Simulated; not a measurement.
# Ag2Ge2Eu, LDA +U with spin-orbit coupling: a self-consistent calculation at fixed positions

Program: an electronic-structure code (development build), plane waves with its own PAW datasets. The cell is a known structure type with other elements put in, at an estimated volume. It was generated, and needn't be a real material.

## Input

Lengths are in Å, energies in eV and positions fractional. Keys for the starting density, mixing and convergence are left out.

```yaml
crystal:
  lattice:
    - [0.0, 4.38901136, 0.0]
    - [4.38901136, 0.0, 0.0]
    - [2.19450519, 2.19450519, -5.53947965]
  atoms:
    - { symbol: Ag, position: [0.75, 0.25, 0.5] }
    - { symbol: Ag, position: [0.25, 0.75, 0.5] }
    - { symbol: Ge, position: [0.389, 0.389, 0.222] }
    - { symbol: Ge, position: [0.611, 0.611, 0.778] }
    - { symbol: Eu, position: [0.0, 0.0, 0.0], spin: 7, spin_axis: [0.34561, 0.34561, -0.87241] }
kpoints:
  mp_grid: { grid: [5, 5, 3], shift: [0.0, 0.0, 0.0] }
magnetization:
  noncollinear: true
  spin_orbit: true
scf:
  occupations: { method: fermi_dirac }
hamiltonian:
  pseudopotentials: { kind: paw_fr }
  xc: lda
  hubbard:
    projectors: all-electron-ortho-atomic
    sites: [{ species: Eu, l: f, u_eff: 3.29 }]
basis:
  ecutwfc: 420
```

## Result

- Free energy: -31928.7217 eV per cell, -6385.7443 eV per atom (its zero depends on the PAW datasets)
- Energy extrapolated to zero smearing: -31928.6901 eV per cell
- Valence electrons: 83
- k-points at the start of the run: 24
- Spin: spinor wavefunctions
- Total spin moment of the cell: about (3.2, 3.2, -5.2) μB

Electrons near each atom are the smooth valence density's integral over a sphere (radii in Å: Ag 1.40, Ge 1.40, Eu 1.40). The spheres may overlap, only waves up to 11 Å⁻¹ are summed, and the values aren't ionic charges. The spin moments are the program's own, under a smooth weight round each atom that overlaps its neighbours', so an atom can show some of a neighbour's spin and they needn't add up to the total.

| Atom | Electrons | Spin moment (x, y, z), μB |
|---|---|---|
| Ag 1 | 18.11 | 0.00, 0.00, 0.00 |
| Ag 2 | 18.11 | 0.00, 0.00, 0.00 |
| Ge 3 | 13.02 | 0.00, 0.00, 0.01 |
| Ge 4 | 13.02 | 0.00, 0.00, 0.01 |
| Eu 5 | 14.77 | 3.00, 3.00, -4.81 |

Eigenvalues of the Hubbard occupation matrices (spin and orbital together):

- Eu 5 4f: 0.00 0.00 0.00 0.00 0.00 0.00 0.00 0.95 0.98 0.99 0.99 0.99 0.99 1.00

Long-wave Fourier components of the smooth valence density, as its integral over the cell times exp(-iG·r), in electrons:

| h k l | d, Å | Re | Im |
|---|---|---|---|
| 0 0 1 | 5.540 | -15.1 | 0.00 |
| 0 1 0 | 4.080 | -5.09 | 0.00 |
| 1 0 0 | 4.080 | -5.09 | 0.00 |
| 0 1 1 | 4.080 | -5.09 | 0.00 |
| 1 0 1 | 4.080 | -5.09 | 0.00 |
| 1 -1 0 | 3.103 | 3.85 | 0.00 |
| 1 1 1 | 3.103 | 3.88 | 0.00 |
| 0 1 -1 | 2.826 | 18.5 | 0.00 |
| 1 0 -1 | 2.826 | 18.5 | 0.00 |
| 0 1 2 | 2.826 | 18.5 | 0.00 |
| 1 0 2 | 2.826 | 18.5 | 0.00 |
| 0 0 2 | 2.770 | 15.4 | 0.00 |
| 1 1 0 | 2.708 | 35.3 | 0.00 |
| 1 -1 1 | 2.708 | 35.3 | 0.00 |

This state isn't known to be the ground state.
